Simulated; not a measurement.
# SBeO4, a composed functional: a self-consistent calculation at fixed positions

Program: an electronic-structure code (development build), plane waves with its own PAW datasets. The cell is strained, with displaced atoms. It was generated, and needn't be a real material.

## Input

Lengths are in Å, energies in eV and positions fractional. Keys for the starting density, mixing and convergence are left out.

```yaml
crystal:
  lattice:
    - [-0.076657, 4.540627, -0.112999]
    - [4.57175, -0.076657, 0.014978]
    - [2.236038, 2.318811, -3.447921]
  atoms:
    - { symbol: S, position: [0.024122, 0.010993, 0.991555] }
    - { symbol: Be, position: [0.761507, 0.230208, 0.517283] }
    - { symbol: O, position: [0.366529, 0.016413, 0.722316] }
    - { symbol: O, position: [0.986654, 0.074072, 0.266847] }
    - { symbol: O, position: [0.909447, 0.273861, 0.712347] }
    - { symbol: O, position: [0.73869, 0.623146, 0.272025] }
kpoints:
  mp_grid: { grid: [5, 5, 5], shift: [0.5, 0.0, 0.5] }
magnetization:
  spin_polarized: false
scf:
  occupations: { method: fermi_dirac }
  lower_state_search: "off"
hamiltonian:
  pseudopotentials: { kind: paw }
  xc: { exchange: { slater: 0.57, rpbe: 0.43 }, correlation: vwn5 }
basis:
  ecutwfc: 420
```

## Result

- Free energy: -3242.5231 eV per cell, -540.4205 eV per atom (its zero depends on the PAW datasets)
- Energy extrapolated to zero smearing: -3242.5231 eV per cell
- Valence electrons: 32
- k-points at the start of the run: 63
- Spin: not polarised

Electrons near each atom are the smooth valence density's integral over a sphere (radii in Å: S 1.32, Be 1.31, O 0.95). The spheres may overlap, only waves up to 11 Å⁻¹ are summed, and the values aren't ionic charges.

| Atom | Electrons |
|---|---|
| S 1 | 9.72 |
| Be 2 | 5.42 |
| O 3 | 6.11 |
| O 4 | 6.13 |
| O 5 | 5.87 |
| O 6 | 5.86 |

Long-wave Fourier components of the smooth valence density, as the integral over the cell of the density times exp(-iG·r), in electrons:

| h k l | d, Å | Re | Im |
|---|---|---|---|
| 1 0 1 | 3.862 | 8.52 | -5.58 |
| 0 1 0 | 3.801 | 8.20 | -5.17 |
| 0 1 1 | 3.782 | 9.00 | 5.03 |
| 1 0 0 | 3.687 | 8.43 | 4.69 |
| 0 0 1 | 3.396 | -1.08 | 0.05 |
| 1 -1 0 | 3.274 | 3.61 | -1.06 |
| 1 1 1 | 3.166 | 3.90 | -0.98 |
| 1 -1 1 | 2.406 | 1.64 | -10.9 |
| 1 1 2 | 2.353 | 0.33 | 9.49 |
| 1 -1 -1 | 2.311 | 1.88 | 10.0 |
| 0 2 1 | 2.285 | -5.22 | -1.45 |
| 1 1 0 | 2.280 | 1.20 | -10.0 |
| 2 0 1 | 2.267 | -5.30 | -0.72 |
| 1 0 2 | 2.067 | -3.31 | -2.49 |

This state isn't known to be the ground state.
